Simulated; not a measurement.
# Ag4Er4FeNi3, revPBE: a self-consistent calculation at fixed positions

Program: an electronic-structure code (development build), plane waves with its own PAW datasets. The cell is a stack of two films. It was generated, and needn't be a real material.

## Input

Lengths are in Å, energies in eV and positions fractional. Keys for the starting density, mixing and convergence are left out.

```yaml
crystal:
  lattice:
    - [3.432836, 0.007458, 0.004201]
    - [0.007458, 3.635941, -0.036325]
    - [0.021713, -0.187734, 18.847885]
  atoms:
    - { symbol: Ag, position: [0.275156, 0.603083, 0.04905] }
    - { symbol: Ag, position: [0.278108, 0.603033, 0.246436] }
    - { symbol: Ag, position: [0.290456, 0.620962, 0.442578] }
    - { symbol: Ag, position: [0.267252, 0.605792, 0.642942] }
    - { symbol: Er, position: [0.773621, 0.118605, 0.148848] }
    - { symbol: Er, position: [0.760489, 0.111493, 0.343799] }
    - { symbol: Er, position: [0.78162, 0.118182, 0.543912] }
    - { symbol: Er, position: [0.775115, 0.107927, 0.741748] }
    - { symbol: Fe, position: [0.066655, 0.889375, 0.852384] }
    - { symbol: Ni, position: [0.564953, 0.396897, 0.851042] }
    - { symbol: Ni, position: [0.075843, 0.37421, 0.945565] }
    - { symbol: Ni, position: [0.552083, 0.887817, 0.945906] }
kpoints:
  mp_grid: { grid: [5, 5, 1], shift: [0.0, 0.5, 0.5] }
magnetization:
  spin_polarized: false
scf:
  occupations: { method: fermi_dirac }
  lower_state_search: "off"
hamiltonian:
  pseudopotentials: { kind: paw }
  xc: revpbe
basis:
  ecutwfc: 420
```

## Result

- Free energy: -100775.8878 eV per cell, -8397.9907 eV per atom (its zero depends on the PAW datasets)
- Energy extrapolated to zero smearing: -100774.6409 eV per cell
- Valence electrons: 234
- k-points at the start of the run: 13
- Spin: not polarised

Electrons near each atom are the smooth valence density's integral over a sphere (radii in Å: Ag 1.40, Er 1.40, Fe 1.40, Ni 1.38). The spheres may overlap, only waves up to 11 Å⁻¹ are summed, and the values aren't ionic charges.

| Atom | Electrons |
|---|---|
| Ag 1 | 18.26 |
| Ag 2 | 18.14 |
| Ag 3 | 18.13 |
| Ag 4 | 18.13 |
| Er 5 | 19.99 |
| Er 6 | 20.02 |
| Er 7 | 20.01 |
| Er 8 | 20.22 |
| Fe 9 | 15.90 |
| Ni 10 | 17.91 |
| Ni 11 | 17.94 |
| Ni 12 | 17.78 |

Long-wave Fourier components of the smooth valence density, as its integral over the cell times exp(-iG·r), in electrons:

| h k l | d, Å | Re | Im |
|---|---|---|---|
| 0 0 1 | 18.845 | 21.6 | 14.7 |
| 0 0 2 | 9.422 | 6.71 | 22.7 |
| 0 0 3 | 6.282 | -5.06 | 19.7 |
| 0 0 4 | 4.711 | -11.2 | 8.78 |
| 0 0 5 | 3.769 | -7.88 | 9.51 |
| 0 1 0 | 3.635 | 3.38 | -8.55 |
| 0 1 -1 | 3.583 | -11.1 | -1.47 |
| 0 1 1 | 3.556 | -2.24 | 6.91 |
| 1 0 0 | 3.433 | -3.48 | 6.67 |
| 0 1 -2 | 3.415 | -13.1 | 9.05 |
| 1 0 1 | 3.379 | -7.96 | -6.99 |
| 1 0 -1 | 3.376 | 3.62 | -10.5 |
| 0 1 2 | 3.369 | -10.6 | 13.2 |
| 1 0 2 | 3.228 | -4.65 | -23.5 |

This state isn't known to be the ground state.
